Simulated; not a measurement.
# O8C3Sr2Na2, a composed functional: a self-consistent calculation at fixed positions

Program: an electronic-structure code (development build), plane waves with its own PAW datasets. The cell is a crystal's, with a point defect. It was generated, and needn't be a real material.

## Input

Lengths are in Å, energies in eV and positions fractional. Keys for the starting density, mixing and convergence are left out.

```yaml
crystal:
  lattice:
    - [-5.027849, 0.026159, 0.00033]
    - [0.028879, -5.464364, 3.53597]
    - [-0.029352, 5.495634, 3.584531]
  atoms:
    - { symbol: O, position: [0.479334, 0.874786, 0.278683] }
    - { symbol: O, position: [0.508588, 0.279458, 0.875702] }
    - { symbol: O, position: [0.706004, 0.559358, 0.871919] }
    - { symbol: O, position: [0.733143, 0.886187, 0.56793] }
    - { symbol: O, position: [0.259968, 0.560369, 0.871402] }
    - { symbol: C, position: [0.500563, 0.866394, 0.469285] }
    - { symbol: C, position: [0.501849, 0.460167, 0.876714] }
    - { symbol: O, position: [0.012284, 0.028537, 0.026343] }
    - { symbol: O, position: [0.015967, 0.206388, 0.421275] }
    - { symbol: O, position: [0.996483, 0.413181, 0.217248] }
    - { symbol: C, position: [0.017613, 0.210064, 0.231655] }
    - { symbol: Sr, position: [0.992192, 0.190728, 0.772026] }
    - { symbol: Sr, position: [0.977284, 0.781187, 0.213123] }
    - { symbol: Na, position: [0.484728, 0.933012, 0.944019] }
    - { symbol: Na, position: [0.977376, 0.613144, 0.615638] }
kpoints:
  mp_grid: { grid: [4, 3, 3], shift: [0.0, 0.5, 0.5] }
magnetization:
  spin_polarized: false
scf:
  occupations: { method: fermi_dirac }
  lower_state_search: "off"
hamiltonian:
  pseudopotentials: { kind: paw }
  xc: { exchange: r2scan, correlation: pbe }
basis:
  ecutwfc: 500
```

## Result

- Free energy: -15398.6582 eV per cell, -1026.5772 eV per atom (its zero depends on the PAW datasets)
- Energy extrapolated to zero smearing: -15398.6582 eV per cell
- Valence electrons: 98
- k-points at the start of the run: 19
- Spin: not polarised

Electrons near each atom are the smooth valence density's integral over a sphere (radii in Å: O 0.95, C 1.06, Sr 1.40, Na 1.40). The spheres may overlap, only waves up to 11 Å⁻¹ are summed, and the values aren't ionic charges.

| Atom | Electrons |
|---|---|
| O 1 | 6.00 |
| O 2 | 6.20 |
| O 3 | 6.16 |
| O 4 | 6.01 |
| O 5 | 5.91 |
| C 6 | 5.01 |
| C 7 | 6.45 |
| O 8 | 5.93 |
| O 9 | 6.06 |
| O 10 | 5.90 |
| C 11 | 5.48 |
| Sr 12 | 8.22 |
| Sr 13 | 8.18 |
| Na 14 | 8.28 |
| Na 15 | 8.40 |

Long-wave Fourier components of the smooth valence density, as its integral over the cell times exp(-iG·r), in electrons:

| h k l | d, Å | Re | Im |
|---|---|---|---|
| 0 0 1 | 5.995 | 11.3 | 6.61 |
| 0 1 0 | 5.947 | 4.40 | 4.61 |
| 0 1 -1 | 5.480 | -6.95 | 5.40 |
| 1 0 0 | 5.028 | 14.2 | 5.22 |
| 1 0 1 | 3.863 | -13.8 | -15.1 |
| 1 -1 0 | 3.850 | -2.93 | 11.5 |
| 1 0 -1 | 3.841 | -7.48 | 4.30 |
| 1 1 0 | 3.829 | -11.0 | -8.27 |
| 1 -1 1 | 3.724 | 7.45 | -2.01 |
| 1 1 -1 | 3.685 | 18.6 | -4.11 |
| 0 1 1 | 3.560 | 1.92 | -13.9 |
| 0 1 -2 | 3.262 | 0.13 | 6.66 |
| 0 2 -1 | 3.239 | -3.03 | -6.28 |
| 0 0 2 | 2.998 | -1.54 | 11.4 |

This state isn't known to be the ground state.
